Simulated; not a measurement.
# TiNaSe2, a composed functional +U: a self-consistent calculation at fixed positions

Program: an electronic-structure code (development build), plane waves with its own PAW datasets. The cell is a slab in vacuum. It was generated, and needn't be a real material.

## Input

Lengths are in Å, energies in eV and positions fractional. Keys for the starting density, mixing and convergence are left out.

```yaml
crystal:
  lattice:
    - [7.329266, 0.0, 0.0]
    - [0.02671, 3.583172, 0.0]
    - [0.0, 0.0, 18.85989522]
  atoms:
    - { symbol: Ti, position: [0.034224, 0.122542, 0.45069179], spin: 1.0 }
    - { symbol: Na, position: [0.510519, 0.604767, 0.45728764], spin: 0.0 }
    - { symbol: Se, position: [0.888339, 0.62925, 0.52321987], spin: 0.0 }
    - { symbol: Se, position: [0.253619, 0.050706, 0.54930821], spin: 0.0 }
kpoints:
  mp_grid: { grid: [3, 5, 1], shift: [0.0, 0.5, 0.0] }
magnetization:
  spin_polarized: true
scf:
  occupations: { method: gaussian, width: 0.0141 }
hamiltonian:
  pseudopotentials: { kind: paw }
  xc:
    exchange: { pbe: { weight: 1.0, kappa: 0.479, mu: 0.1522 } }
    correlation: lda
  hubbard:
    projectors: all-electron-ortho-atomic
    sites: [{ species: Ti, l: d, u_eff: 6.84 }]
efield:
  axis: 3
  dipole_correction: true
basis:
  ecutwfc: 420
```

## Result

- Free energy: -14920.0621 eV per cell, -3730.0155 eV per atom (its zero depends on the PAW datasets)
- Energy extrapolated to zero smearing: -14920.0618 eV per cell
- Valence electrons: 53
- k-points at the start of the run: 8
- Spin: collinear
- Total spin moment of the cell: about 2.2 μB

Electrons near each atom are the smooth valence density's integral over a sphere (radii in Å: Ti 1.40, Na 1.40, Se 1.40). The spheres may overlap, only waves up to 11 Å⁻¹ are summed, and the values aren't ionic charges. The spin moments are the program's own, from other spheres that don't overlap.

| Atom | Electrons | Spin moment, μB |
|---|---|---|
| Ti 1 | 10.79 | 1.45 |
| Na 2 | 8.21 | 0.01 |
| Se 3 | 15.03 | -0.12 |
| Se 4 | 14.86 | 0.14 |

Eigenvalues of the Hubbard occupation matrices (spin up; spin down):

- Ti 1 3d: 0.05 0.06 0.24 0.89 0.98; 0.03 0.04 0.04 0.09 0.13

Long-wave Fourier components of the smooth valence density, as its integral over the cell times exp(-iG·r), in electrons:

| h k l | d, Å | Re | Im |
|---|---|---|---|
| 0 0 1 | 18.860 | -50.5 | 1.32 |
| 0 0 2 | 9.430 | 43.7 | -2.60 |
| 1 0 0 | 7.329 | 13.3 | -7.02 |
| 1 0 1 | 6.831 | -10.2 | 6.74 |
| 1 0 -1 | 6.831 | -15.3 | 5.74 |
| 0 0 3 | 6.287 | -33.9 | 3.71 |
| 1 0 2 | 5.787 | 6.71 | -5.29 |
| 1 0 -2 | 5.787 | 16.0 | -2.89 |
| 1 0 3 | 4.772 | -3.53 | 3.23 |
| 1 0 -3 | 4.772 | -15.3 | -1.14 |
| 0 0 4 | 4.715 | 22.7 | -4.49 |
| 1 0 4 | 3.965 | 1.18 | -1.09 |
| 1 0 -4 | 3.965 | 13.4 | 5.67 |
| 0 0 5 | 3.772 | -11.7 | 4.91 |

This state isn't known to be the ground state.
